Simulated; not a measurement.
# Pd4As4S4, r2SCAN: a self-consistent calculation at fixed positions

Program: an electronic-structure code (development build), plane waves with its own PAW datasets. The cell is a known structure type with other elements put in, then strained and with its atoms displaced. It was generated, and needn't be a real material.

## Input

Lengths are in Å, energies in eV and positions fractional. Keys for the starting density, mixing and convergence are left out.

```yaml
crystal:
  lattice:
    - [6.00245, 0.05999, -0.115067]
    - [0.05999, 6.187718, 0.043182]
    - [-0.115067, 0.043182, 5.992522]
  atoms:
    - { symbol: Pd, position: [0.975007, 0.990213, 0.000285] }
    - { symbol: Pd, position: [0.498562, 0.018202, 0.498547] }
    - { symbol: Pd, position: [0.492627, 0.523683, 0.019862] }
    - { symbol: Pd, position: [0.029756, 0.499184, 0.510035] }
    - { symbol: As, position: [0.61581, 0.601463, 0.60678] }
    - { symbol: As, position: [0.904566, 0.387622, 0.12944] }
    - { symbol: As, position: [0.101283, 0.908555, 0.397993] }
    - { symbol: As, position: [0.385152, 0.105924, 0.903821] }
    - { symbol: S, position: [0.376017, 0.374904, 0.375634] }
    - { symbol: S, position: [0.102117, 0.615642, 0.874467] }
    - { symbol: S, position: [0.883148, 0.109542, 0.609944] }
    - { symbol: S, position: [0.611279, 0.892896, 0.105471] }
kpoints:
  mp_grid: { grid: [3, 3, 3], shift: [0.5, 0.5, 0.0] }
magnetization:
  spin_polarized: false
scf:
  occupations: { method: fermi_dirac, width: 0.0475 }
  lower_state_search: "off"
hamiltonian:
  pseudopotentials: { kind: paw }
  xc: r2scan
basis:
  ecutwfc: 500
```

## Result

- Free energy: -51028.3083 eV per cell, -4252.3590 eV per atom (its zero depends on the PAW datasets)
- Energy extrapolated to zero smearing: -51028.2833 eV per cell
- Valence electrons: 156
- k-points at the start of the run: 14
- Spin: not polarised

Electrons near each atom are the smooth valence density's integral over a sphere (radii in Å: Pd 1.40, As 1.40, S 1.32). The spheres may overlap, only waves up to 11 Å⁻¹ are summed, and the values aren't ionic charges.

| Atom | Electrons |
|---|---|
| Pd 1 | 17.41 |
| Pd 2 | 17.37 |
| Pd 3 | 17.32 |
| Pd 4 | 17.47 |
| As 5 | 13.85 |
| As 6 | 13.95 |
| As 7 | 14.09 |
| As 8 | 14.04 |
| S 9 | 5.42 |
| S 10 | 5.37 |
| S 11 | 5.42 |
| S 12 | 5.49 |

Long-wave Fourier components of the smooth valence density, as its integral over the cell times exp(-iG·r), in electrons:

| h k l | d, Å | Re | Im |
|---|---|---|---|
| 0 1 0 | 6.186 | 1.35 | -0.51 |
| 1 0 0 | 5.998 | 1.60 | -1.64 |
| 0 0 1 | 5.989 | -1.00 | -2.79 |
| 1 1 0 | 4.350 | -1.57 | -10.9 |
| 0 1 1 | 4.335 | -1.19 | -9.30 |
| 1 0 -1 | 4.322 | -1.43 | 15.2 |
| 0 1 -1 | 4.271 | 3.65 | -10.5 |
| 1 -1 0 | 4.264 | 1.89 | -10.3 |
| 1 0 1 | 4.159 | -1.59 | -10.7 |
| 1 1 -1 | 3.550 | 25.7 | 6.91 |
| 1 -1 -1 | 3.537 | 23.4 | -1.46 |
| 1 1 1 | 3.491 | 22.7 | -9.18 |
| 1 -1 1 | 3.413 | 26.3 | 8.70 |
| 0 2 0 | 3.093 | 59.3 | -4.91 |

This state isn't known to be the ground state.
